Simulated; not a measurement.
# Re4, r2SCAN: a self-consistent calculation at fixed positions

Program: an electronic-structure code (development build), plane waves with its own PAW datasets. The cell is disordered. It was generated, and needn't be a real material.

## Input

Lengths are in Å, energies in eV and positions fractional. Keys for the starting density, mixing and convergence are left out.

```yaml
crystal:
  lattice:
    - [4.072489, -0.147733, 0.018658]
    - [0.314929, 3.154313, 0.233387]
    - [-0.227334, -1.151124, 4.115148]
  atoms:
    - { symbol: Re, position: [0.440553, 0.343735, 0.682614] }
    - { symbol: Re, position: [0.95968, 0.781234, 0.890805] }
    - { symbol: Re, position: [0.928961, 0.318939, 0.373107] }
    - { symbol: Re, position: [0.473246, 0.766791, 0.218776] }
kpoints:
  mp_grid: { grid: [5, 6, 4], shift: [0.0, 0.5, 0.5] }
magnetization:
  spin_polarized: false
scf:
  occupations: { method: fermi_dirac }
  lower_state_search: "off"
hamiltonian:
  pseudopotentials: { kind: paw }
  xc: r2scan
basis:
  ecutwfc: 500
```

## Result

- Free energy: -43518.0913 eV per cell, -10879.5228 eV per atom (its zero depends on the PAW datasets)
- Energy extrapolated to zero smearing: -43518.0413 eV per cell
- Valence electrons: 60
- k-points at the start of the run: 60
- Spin: not polarised

Electrons near each atom are the smooth valence density's integral over a sphere (radii in Å: Re 1.40). The spheres may overlap, only waves up to 11 Å⁻¹ are summed, and the values aren't ionic charges.

| Atom | Electrons |
|---|---|
| Re 1 | 14.68 |
| Re 2 | 14.58 |
| Re 3 | 14.72 |
| Re 4 | 14.65 |

Long-wave Fourier components of the smooth valence density, as its integral over the cell times exp(-iG·r), in electrons:

| h k l | d, Å | Re | Im |
|---|---|---|---|
| 0 0 1 | 4.190 | -1.55 | -1.66 |
| 1 0 0 | 4.066 | -0.51 | 1.61 |
| 0 1 0 | 3.108 | -5.91 | 2.08 |
| 1 0 -1 | 2.958 | -0.06 | -0.60 |
| 1 0 1 | 2.880 | 5.05 | 0.76 |
| 0 1 -1 | 2.776 | 1.78 | 16.2 |
| 1 1 0 | 2.540 | 1.59 | -0.17 |
| 1 -1 0 | 2.404 | 1.33 | 0.84 |
| 1 1 -1 | 2.369 | 18.9 | 4.82 |
| 0 1 1 | 2.287 | 6.69 | 10.1 |
| 1 -1 1 | 2.223 | 16.4 | 6.16 |
| 0 0 2 | 2.095 | -6.89 | 4.15 |
| 2 0 0 | 2.033 | 14.7 | 10.5 |
| 1 1 1 | 2.017 | -15.5 | 4.43 |

This state isn't known to be the ground state.
